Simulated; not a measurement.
# Lu2Al16CoFe7, PBE: a self-consistent calculation at fixed positions

Program: an electronic-structure code (development build), plane waves with its own PAW datasets. The cell is a crystal's, with a point defect. It was generated, and needn't be a real material.

## Input

Lengths are in Å, energies in eV and positions fractional. Keys for the starting density, mixing and convergence are left out.

```yaml
crystal:
  lattice:
    - [-4.307245, 4.30439, 7.47282]
    - [4.31155, -4.309527, 2.496385]
    - [4.311711, 4.30712, 2.491941]
  atoms:
    - { symbol: Lu, position: [0.025433, 0.990901, 0.002434] }
    - { symbol: Lu, position: [0.483031, 0.496013, 0.999901] }
    - { symbol: Al, position: [0.384161, 0.209985, 0.780364] }
    - { symbol: Al, position: [0.893064, 0.671702, 0.774618] }
    - { symbol: Al, position: [0.254026, 0.479765, 0.762325] }
    - { symbol: Al, position: [0.75758, 0.969459, 0.755756] }
    - { symbol: Al, position: [0.148258, 0.374388, 0.204849] }
    - { symbol: Al, position: [0.640331, 0.883926, 0.253505] }
    - { symbol: Al, position: [0.262306, 0.018787, 0.202961] }
    - { symbol: Al, position: [0.743646, 0.519775, 0.215554] }
    - { symbol: Al, position: [0.323875, 0.657437, 0.35541] }
    - { symbol: Al, position: [0.839903, 0.169946, 0.327806] }
    - { symbol: Al, position: [0.986776, 0.659873, 0.355598] }
    - { symbol: Al, position: [0.500975, 0.142024, 0.337479] }
    - { symbol: Al, position: [0.171876, 0.853312, 0.65736] }
    - { symbol: Al, position: [0.678411, 0.293822, 0.640059] }
    - { symbol: Al, position: [0.005109, 0.325922, 0.657316] }
    - { symbol: Al, position: [0.472793, 0.806257, 0.673479] }
    - { symbol: Co, position: [0.010504, 0.996404, 0.494748] }
    - { symbol: Fe, position: [0.487626, 0.478902, 0.4778] }
    - { symbol: Fe, position: [0.255419, 0.75716, 0.012111] }
    - { symbol: Fe, position: [0.765558, 0.285085, 0.985678] }
    - { symbol: Fe, position: [0.243555, 0.232208, 0.502494] }
    - { symbol: Fe, position: [0.752684, 0.753708, 0.475298] }
    - { symbol: Fe, position: [0.016796, 0.489285, 0.975403] }
    - { symbol: Fe, position: [0.500925, 0.025766, 0.988979] }
kpoints:
  mp_grid: { grid: [2, 3, 3], shift: [0.0, 0.5, 0.0] }
magnetization:
  spin_polarized: false
scf:
  occupations: { method: fermi_dirac }
  lower_state_search: "off"
hamiltonian:
  pseudopotentials: { kind: paw }
  xc: pbe
basis:
  ecutwfc: 420
```

## Result

- Free energy: -74560.4961 eV per cell, -2867.7114 eV per atom (its zero depends on the PAW datasets)
- Energy extrapolated to zero smearing: -74560.0466 eV per cell
- Valence electrons: 227
- k-points at the start of the run: 10
- Spin: not polarised

Electrons near each atom are the smooth valence density's integral over a sphere (radii in Å: Lu 1.40, Al 1.40, Co 1.39, Fe 1.40). The spheres may overlap, only waves up to 11 Å⁻¹ are summed, and the values aren't ionic charges.

| Atom | Electrons |
|---|---|
| Lu 1 | 23.01 |
| Lu 2 | 23.01 |
| Al 3 | 2.72 |
| Al 4 | 2.57 |
| Al 5 | 2.78 |
| Al 6 | 2.39 |
| Al 7 | 2.53 |
| Al 8 | 2.52 |
| Al 9 | 2.70 |
| Al 10 | 2.50 |
| Al 11 | 2.39 |
| Al 12 | 2.42 |
| Al 13 | 2.34 |
| Al 14 | 2.41 |
| Al 15 | 2.50 |
| Al 16 | 2.32 |
| Al 17 | 2.39 |
| Al 18 | 2.40 |
| Co 19 | 17.15 |
| Fe 20 | 16.19 |
| Fe 21 | 16.11 |
| Fe 22 | 16.00 |
| Fe 23 | 16.18 |
| Fe 24 | 16.03 |
| Fe 25 | 16.14 |
| Fe 26 | 16.06 |

Long-wave Fourier components of the smooth valence density, as its integral over the cell times exp(-iG·r), in electrons:

| h k l | d, Å | Re | Im |
|---|---|---|---|
| 1 0 0 | 8.627 | 2.71 | -10.7 |
| 0 1 0 | 6.102 | 0.52 | -4.12 |
| 1 0 1 | 6.096 | -0.60 | -2.83 |
| 0 0 1 | 6.095 | 37.2 | -1.27 |
| 1 -1 0 | 6.094 | 40.0 | -7.13 |
| 0 1 1 | 4.981 | -1.41 | -1.87 |
| 1 1 1 | 4.317 | 34.7 | -5.66 |
| 1 1 0 | 4.317 | 37.9 | 0.35 |
| 2 0 0 | 4.314 | 36.8 | -0.91 |
| 2 0 1 | 4.313 | 34.9 | 1.99 |
| 1 0 -1 | 4.311 | -2.18 | -7.83 |
| 1 -1 -1 | 4.311 | -63.8 | 4.71 |
| 2 -1 0 | 4.309 | 1.06 | -8.71 |
| 1 -1 1 | 4.308 | -65.0 | -8.86 |

This state isn't known to be the ground state.
